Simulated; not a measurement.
# MgSnNi2, PBE: a self-consistent calculation at fixed positions

Program: an electronic-structure code (development build), plane waves with its own PAW datasets. The cell is strained, with displaced atoms. It was generated, and needn't be a real material.

## Input

Lengths are in Å, energies in eV and positions fractional. Keys for the starting density, mixing and convergence are left out.

```yaml
crystal:
  lattice:
    - [-0.137328, 2.965854, 3.221551]
    - [3.130875, 0.031441, 3.052782]
    - [3.141085, 2.807295, 0.021231]
  atoms:
    - { symbol: Mg, position: [0.511498, 0.548142, 0.456213] }
    - { symbol: Sn, position: [0.99956, 0.002255, 0.987871] }
    - { symbol: Ni, position: [0.281651, 0.226887, 0.228867] }
    - { symbol: Ni, position: [0.77389, 0.731978, 0.810968] }
kpoints:
  mp_grid: { grid: [5, 5, 5], shift: [0.5, 0.5, 0.5] }
magnetization:
  spin_polarized: false
scf:
  occupations: { method: fermi_dirac }
  lower_state_search: "off"
hamiltonian:
  pseudopotentials: { kind: paw }
  xc: pbe
basis:
  ecutwfc: 420
```

## Result

- Free energy: -19627.8191 eV per cell, -4906.9548 eV per atom (its zero depends on the PAW datasets)
- Energy extrapolated to zero smearing: -19627.7861 eV per cell
- Valence electrons: 60
- k-points at the start of the run: 63
- Spin: not polarised

Electrons near each atom are the smooth valence density's integral over a sphere (radii in Å: Mg 1.40, Sn 1.40, Ni 1.38). The spheres may overlap, only waves up to 11 Å⁻¹ are summed, and the values aren't ionic charges.

| Atom | Electrons |
|---|---|
| Mg 1 | 9.39 |
| Sn 2 | 12.55 |
| Ni 3 | 17.75 |
| Ni 4 | 17.82 |

Long-wave Fourier components of the smooth valence density, as its integral over the cell times exp(-iG·r), in electrons:

| h k l | d, Å | Re | Im |
|---|---|---|---|
| 1 0 0 | 3.709 | 1.10 | 0.72 |
| 1 1 1 | 3.503 | -5.54 | 2.58 |
| 0 0 1 | 3.451 | 9.20 | -2.31 |
| 0 1 0 | 3.448 | 2.36 | 2.21 |
| 0 1 1 | 3.200 | -11.2 | 0.23 |
| 1 1 0 | 3.119 | -12.6 | -1.52 |
| 1 0 1 | 2.865 | -10.2 | 9.75 |
| 1 0 -1 | 2.285 | 34.2 | -3.65 |
| 1 2 1 | 2.186 | 33.0 | -2.97 |
| 2 1 1 | 2.178 | 32.3 | -8.04 |
| 1 -1 0 | 2.178 | 33.0 | -5.23 |
| 1 1 2 | 2.094 | 29.4 | -3.73 |
| 0 1 -1 | 2.048 | 30.3 | 1.58 |
| 1 -1 -1 | 1.964 | 5.41 | -1.14 |

This state isn't known to be the ground state.
